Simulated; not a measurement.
# K8F7O, r2SCAN: a self-consistent calculation at fixed positions

Program: an electronic-structure code (development build), plane waves with its own PAW datasets. The cell is a crystal's, with a point defect. It was generated, and needn't be a real material.

## Input

Lengths are in Å, energies in eV and positions fractional. Keys for the starting density, mixing and convergence are left out.

```yaml
crystal:
  lattice:
    - [0.0, 5.41633743, 5.41633743]
    - [5.41633743, 0.0, 5.41633743]
    - [5.41633743, 5.41633743, 0.0]
  atoms:
    - { symbol: K, position: [0.0, 0.0, 0.0] }
    - { symbol: K, position: [0.0, 0.0, 0.5] }
    - { symbol: K, position: [0.0, 0.5, 0.0] }
    - { symbol: K, position: [0.0, 0.5, 0.5] }
    - { symbol: K, position: [0.5, 0.0, 0.0] }
    - { symbol: K, position: [0.5, 0.0, 0.5] }
    - { symbol: K, position: [0.5, 0.5, 0.0] }
    - { symbol: K, position: [0.5, 0.5, 0.5] }
    - { symbol: F, position: [0.25, 0.25, 0.25] }
    - { symbol: F, position: [0.25, 0.25, 0.75] }
    - { symbol: F, position: [0.25, 0.75, 0.25] }
    - { symbol: F, position: [0.25, 0.75, 0.75] }
    - { symbol: F, position: [0.75, 0.25, 0.25] }
    - { symbol: F, position: [0.75, 0.25, 0.75] }
    - { symbol: F, position: [0.75, 0.75, 0.25] }
    - { symbol: O, position: [0.75, 0.75, 0.75], spin: 1.0 }
kpoints:
  mp_grid: { grid: [3, 3, 3], shift: [0.0, 0.0, 0.0] }
magnetization:
  spin_polarized: true
scf:
  occupations: { method: fermi_dirac }
hamiltonian:
  pseudopotentials: { kind: paw }
  xc: r2scan
basis:
  ecutwfc: 500
```

## Result

- Free energy: -18596.3346 eV per cell, -1162.2709 eV per atom (its zero depends on the PAW datasets)
- Energy extrapolated to zero smearing: -18596.3345 eV per cell
- Valence electrons: 127
- k-points at the start of the run: 14 (the crystal's symmetry wasn't imposed)
- Spin: collinear
- Total spin moment of the cell: about 1.0 μB

Electrons near each atom are the smooth valence density's integral over a sphere (radii in Å: K 1.40, F 0.96, O 0.95). The spheres may overlap, only waves up to 11 Å⁻¹ are summed, and the values aren't ionic charges. The spin moments are the program's own, from other spheres that don't overlap.

| Atom | Electrons | Spin moment, μB |
|---|---|---|
| K 1 | 7.86 | 0.00 |
| K 2 | 7.86 | 0.00 |
| K 3 | 7.86 | 0.00 |
| K 4 | 7.85 | 0.01 |
| K 5 | 7.85 | 0.01 |
| K 6 | 7.86 | 0.00 |
| K 7 | 7.86 | 0.00 |
| K 8 | 7.86 | 0.00 |
| F 9 | 6.71 | 0.00 |
| F 10 | 6.71 | 0.00 |
| F 11 | 6.71 | 0.00 |
| F 12 | 6.71 | 0.00 |
| F 13 | 6.71 | 0.00 |
| F 14 | 6.71 | 0.00 |
| F 15 | 6.71 | 0.00 |
| O 16 | 5.40 | 0.92 |

Long-wave Fourier components of the smooth valence density, as its integral over the cell times exp(-iG·r), in electrons:

| h k l | d, Å | Re | Im |
|---|---|---|---|
| 0 0 1 | 6.254 | 0.00 | -1.06 |
| 0 1 0 | 6.254 | 0.00 | -1.06 |
| 1 0 0 | 6.254 | 0.00 | -1.06 |
| 1 1 1 | 6.254 | 0.00 | 1.06 |
| 0 1 1 | 5.416 | 0.96 | 0.00 |
| 1 0 1 | 5.416 | 1.13 | 0.00 |
| 1 1 0 | 5.416 | 1.13 | 0.00 |
| 0 1 -1 | 3.830 | -1.21 | 0.00 |
| 1 0 -1 | 3.830 | -1.07 | 0.00 |
| 1 1 2 | 3.830 | -1.07 | 0.00 |
| 1 2 1 | 3.830 | -1.07 | 0.00 |
| 1 -1 0 | 3.830 | -1.07 | 0.00 |
| 2 1 1 | 3.830 | -1.21 | 0.00 |
| 0 1 2 | 3.266 | 0.00 | 1.00 |

This state isn't known to be the ground state.
